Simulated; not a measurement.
# Tl2CO5, PBE: a self-consistent calculation at fixed positions

Program: an electronic-structure code (development build), plane waves with its own PAW datasets. The cell is a known structure type with other elements put in, then strained and with its atoms displaced. It was generated, and needn't be a real material.

## Input

Lengths are in Å, energies in eV and positions fractional. Keys for the starting density, mixing and convergence are left out.

```yaml
crystal:
  lattice:
    - [0.044968, 3.893786, 0.072556]
    - [3.849726, 0.045003, 0.038935]
    - [1.878468, 1.840937, -6.801121]
  atoms:
    - { symbol: Tl, position: [0.977746, 0.992797, 0.997952] }
    - { symbol: Tl, position: [0.664969, 0.71469, 0.629179] }
    - { symbol: C, position: [0.307393, 0.321362, 0.324489] }
    - { symbol: O, position: [0.588003, 0.094695, 0.786677] }
    - { symbol: O, position: [0.099801, 0.570822, 0.803768] }
    - { symbol: O, position: [0.607522, 0.309914, 0.374318] }
    - { symbol: O, position: [0.010215, 0.299233, 0.399904] }
    - { symbol: O, position: [0.451465, 0.458286, 0.115441] }
kpoints:
  mp_grid: { grid: [5, 5, 3], shift: [0.5, 0.5, 0.5] }
magnetization:
  spin_polarized: false
scf:
  occupations: { method: fermi_dirac }
  lower_state_search: "off"
hamiltonian:
  pseudopotentials: { kind: paw }
  xc: pbe
basis:
  ecutwfc: 420
```

## Result

- Free energy: -25964.1434 eV per cell, -3245.5179 eV per atom (its zero depends on the PAW datasets)
- Energy extrapolated to zero smearing: -25964.0857 eV per cell
- Valence electrons: 60
- k-points at the start of the run: 38
- Spin: not polarised

Electrons near each atom are the smooth valence density's integral over a sphere (radii in Å: Tl 1.40, C 1.06, O 0.95). The spheres may overlap, only waves up to 11 Å⁻¹ are summed, and the values aren't ionic charges.

| Atom | Electrons |
|---|---|
| Tl 1 | 11.08 |
| Tl 2 | 11.28 |
| C 3 | 6.04 |
| O 4 | 5.58 |
| O 5 | 5.54 |
| O 6 | 5.95 |
| O 7 | 6.18 |
| O 8 | 5.65 |

Long-wave Fourier components of the smooth valence density, as its integral over the cell times exp(-iG·r), in electrons:

| h k l | d, Å | Re | Im |
|---|---|---|---|
| 0 0 1 | 6.852 | 0.93 | 5.14 |
| 1 0 0 | 3.780 | -0.81 | 7.00 |
| 0 1 0 | 3.724 | -3.11 | -5.07 |
| 1 0 1 | 3.707 | 1.07 | -5.59 |
| 0 1 1 | 3.686 | -5.64 | 6.89 |
| 0 0 2 | 3.426 | 0.03 | 3.81 |
| 1 0 -1 | 3.018 | 10.6 | -5.95 |
| 0 1 -1 | 2.972 | 18.7 | -2.26 |
| 0 1 2 | 2.915 | 20.9 | 1.78 |
| 1 0 2 | 2.909 | 12.7 | 9.73 |
| 1 1 1 | 2.768 | 7.99 | -0.70 |
| 1 -1 0 | 2.706 | 7.47 | 3.45 |
| 1 1 0 | 2.603 | 2.03 | 5.99 |
| 1 1 2 | 2.531 | 4.19 | -6.08 |

This state isn't known to be the ground state.
